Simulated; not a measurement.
# Ge4Rh8, PBE: a self-consistent calculation at fixed positions

Program: an electronic-structure code (development build), plane waves with its own PAW datasets. The cell is strained, with displaced atoms. It was generated, and needn't be a real material.

## Input

Lengths are in Å, energies in eV and positions fractional. Keys for the starting density, mixing and convergence are left out.

```yaml
crystal:
  lattice:
    - [7.77162, 0.039008, 0.052706]
    - [0.028032, 5.580213, 0.043489]
    - [0.02785, 0.031977, 4.065324]
  atoms:
    - { symbol: Ge, position: [0.580467, 0.750545, 0.287369] }
    - { symbol: Ge, position: [0.371558, 0.269072, 0.800291] }
    - { symbol: Ge, position: [0.090586, 0.787913, 0.826295] }
    - { symbol: Ge, position: [0.890029, 0.144882, 0.199671] }
    - { symbol: Rh, position: [0.230897, 0.073957, 0.244287] }
    - { symbol: Rh, position: [0.738371, 0.023009, 0.739603] }
    - { symbol: Rh, position: [0.691064, 0.518514, 0.767456] }
    - { symbol: Rh, position: [0.291982, 0.517936, 0.24177] }
    - { symbol: Rh, position: [0.588778, 0.186181, 0.298934] }
    - { symbol: Rh, position: [0.440211, 0.846064, 0.707081] }
    - { symbol: Rh, position: [0.047917, 0.316921, 0.751604] }
    - { symbol: Rh, position: [0.956758, 0.677878, 0.261052] }
kpoints:
  mp_grid: { grid: [3, 3, 5], shift: [0.0, 0.0, 0.0] }
magnetization:
  spin_polarized: false
scf:
  occupations: { method: fermi_dirac }
  lower_state_search: "off"
hamiltonian:
  pseudopotentials: { kind: paw }
  xc: pbe
basis:
  ecutwfc: 420
```

## Result

- Free energy: -68403.7523 eV per cell, -5700.3127 eV per atom (its zero depends on the PAW datasets)
- Energy extrapolated to zero smearing: -68403.5945 eV per cell
- Valence electrons: 192
- k-points at the start of the run: 23
- Spin: not polarised

Electrons near each atom are the smooth valence density's integral over a sphere (radii in Å: Ge 1.40, Rh 1.40). The spheres may overlap, only waves up to 11 Å⁻¹ are summed, and the values aren't ionic charges.

| Atom | Electrons |
|---|---|
| Ge 1 | 13.74 |
| Ge 2 | 13.45 |
| Ge 3 | 13.36 |
| Ge 4 | 13.43 |
| Rh 5 | 16.45 |
| Rh 6 | 16.65 |
| Rh 7 | 16.21 |
| Rh 8 | 16.39 |
| Rh 9 | 16.67 |
| Rh 10 | 16.77 |
| Rh 11 | 16.33 |
| Rh 12 | 16.47 |

Long-wave Fourier components of the smooth valence density, as its integral over the cell times exp(-iG·r), in electrons:

| h k l | d, Å | Re | Im |
|---|---|---|---|
| 1 0 0 | 7.771 | -6.26 | -0.15 |
| 0 1 0 | 5.580 | 9.11 | -4.68 |
| 1 1 0 | 4.554 | -7.64 | 4.69 |
| 1 -1 0 | 4.511 | -2.90 | 7.13 |
| 0 0 1 | 4.065 | 3.03 | -0.89 |
| 2 0 0 | 3.885 | 2.95 | -8.00 |
| 1 0 1 | 3.622 | 5.20 | -8.33 |
| 1 0 -1 | 3.582 | 17.8 | -3.20 |
| 0 1 1 | 3.310 | -1.26 | -5.00 |
| 0 1 -1 | 3.261 | -3.52 | -1.97 |
| 2 1 0 | 3.203 | 4.92 | 16.4 |
| 2 -1 0 | 3.174 | -9.08 | -14.2 |
| 1 1 1 | 3.064 | 19.2 | -0.84 |
| 1 -1 -1 | 3.027 | 7.29 | -1.33 |

This state isn't known to be the ground state.
